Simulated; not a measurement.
# Co4Br4Ag4S4, r2SCAN: a self-consistent calculation at fixed positions

Program: an electronic-structure code (development build), plane waves with its own PAW datasets. The cell is a known structure type with other elements put in, then strained and with its atoms displaced. It was generated, and needn't be a real material.

## Input

Lengths are in Å, energies in eV and positions fractional. Keys for the starting density, mixing and convergence are left out.

```yaml
crystal:
  lattice:
    - [8.960498, 0.07655, -0.047189]
    - [0.036981, 4.296607, 0.009242]
    - [-0.046103, 0.01869, 8.799881]
  atoms:
    - { symbol: Co, position: [0.249288, 0.515554, 0.763068] }
    - { symbol: Co, position: [0.741061, 0.493269, 0.233021] }
    - { symbol: Br, position: [0.255091, 0.003186, 0.999282] }
    - { symbol: Br, position: [0.750877, 0.017599, 0.024612] }
    - { symbol: Br, position: [0.262132, 0.999959, 0.477252] }
    - { symbol: Br, position: [0.753326, 0.979309, 0.503619] }
    - { symbol: Ag, position: [0.076756, 0.006729, 0.202181] }
    - { symbol: Ag, position: [0.41516, 0.008817, 0.203374] }
    - { symbol: Ag, position: [0.564656, 0.011514, 0.795728] }
    - { symbol: Ag, position: [0.914681, 0.004414, 0.789834] }
    - { symbol: S, position: [0.005349, 0.480437, 0.736769] }
    - { symbol: S, position: [0.496736, 0.4822, 0.744406] }
    - { symbol: S, position: [0.51423, 0.495789, 0.260065] }
    - { symbol: S, position: [0.997675, 0.512453, 0.250014] }
    - { symbol: Co, position: [0.003904, 0.501659, 0.5019] }
    - { symbol: Co, position: [0.491292, 0.505786, 0.50175] }
kpoints:
  mp_grid: { grid: [2, 4, 2], shift: [0.5, 0.5, 0.5] }
magnetization:
  spin_polarized: false
scf:
  occupations: { method: fermi_dirac }
  lower_state_search: "off"
hamiltonian:
  pseudopotentials: { kind: paw }
  xc: r2scan
total_charge: -2
basis:
  ecutwfc: 500
```

## Result

- Free energy: -65715.3628 eV per cell, -4107.2102 eV per atom (its zero depends on the PAW datasets)
- Energy extrapolated to zero smearing: -65714.9943 eV per cell
- Valence electrons: 198
- k-points at the start of the run: 8
- Spin: not polarised

Electrons near each atom are the smooth valence density's integral over a sphere (radii in Å: Co 1.39, Br 1.40, Ag 1.40, S 1.32). The spheres may overlap, only waves up to 11 Å⁻¹ are summed, and the values aren't ionic charges.

| Atom | Electrons |
|---|---|
| Co 1 | 16.47 |
| Co 2 | 16.62 |
| Br 3 | 6.41 |
| Br 4 | 6.21 |
| Br 5 | 6.09 |
| Br 6 | 6.09 |
| Ag 7 | 18.42 |
| Ag 8 | 18.42 |
| Ag 9 | 18.38 |
| Ag 10 | 18.29 |
| S 11 | 5.83 |
| S 12 | 5.88 |
| S 13 | 5.88 |
| S 14 | 5.72 |
| Co 15 | 16.66 |
| Co 16 | 16.67 |

Long-wave Fourier components of the smooth valence density, as its integral over the cell times exp(-iG·r), in electrons:

| h k l | d, Å | Re | Im |
|---|---|---|---|
| 1 0 0 | 8.959 | -1.92 | -2.21 |
| 0 0 1 | 8.800 | -10.5 | -1.03 |
| 1 0 -1 | 6.311 | -1.59 | 0.92 |
| 1 0 1 | 6.245 | 0.71 | 0.46 |
| 2 0 0 | 4.480 | 32.7 | 2.83 |
| 0 0 2 | 4.400 | -50.0 | -3.61 |
| 0 1 0 | 4.296 | 5.35 | -2.32 |
| 2 0 -1 | 4.009 | -18.9 | -4.24 |
| 2 0 1 | 3.975 | -25.6 | 1.93 |
| 1 0 -2 | 3.966 | 7.42 | 1.67 |
| 1 0 2 | 3.933 | -6.51 | -3.19 |
| 1 1 0 | 3.900 | 1.66 | 0.71 |
| 0 1 1 | 3.867 | 41.4 | -3.57 |
| 0 1 -1 | 3.854 | 43.2 | -1.30 |

This state isn't known to be the ground state.
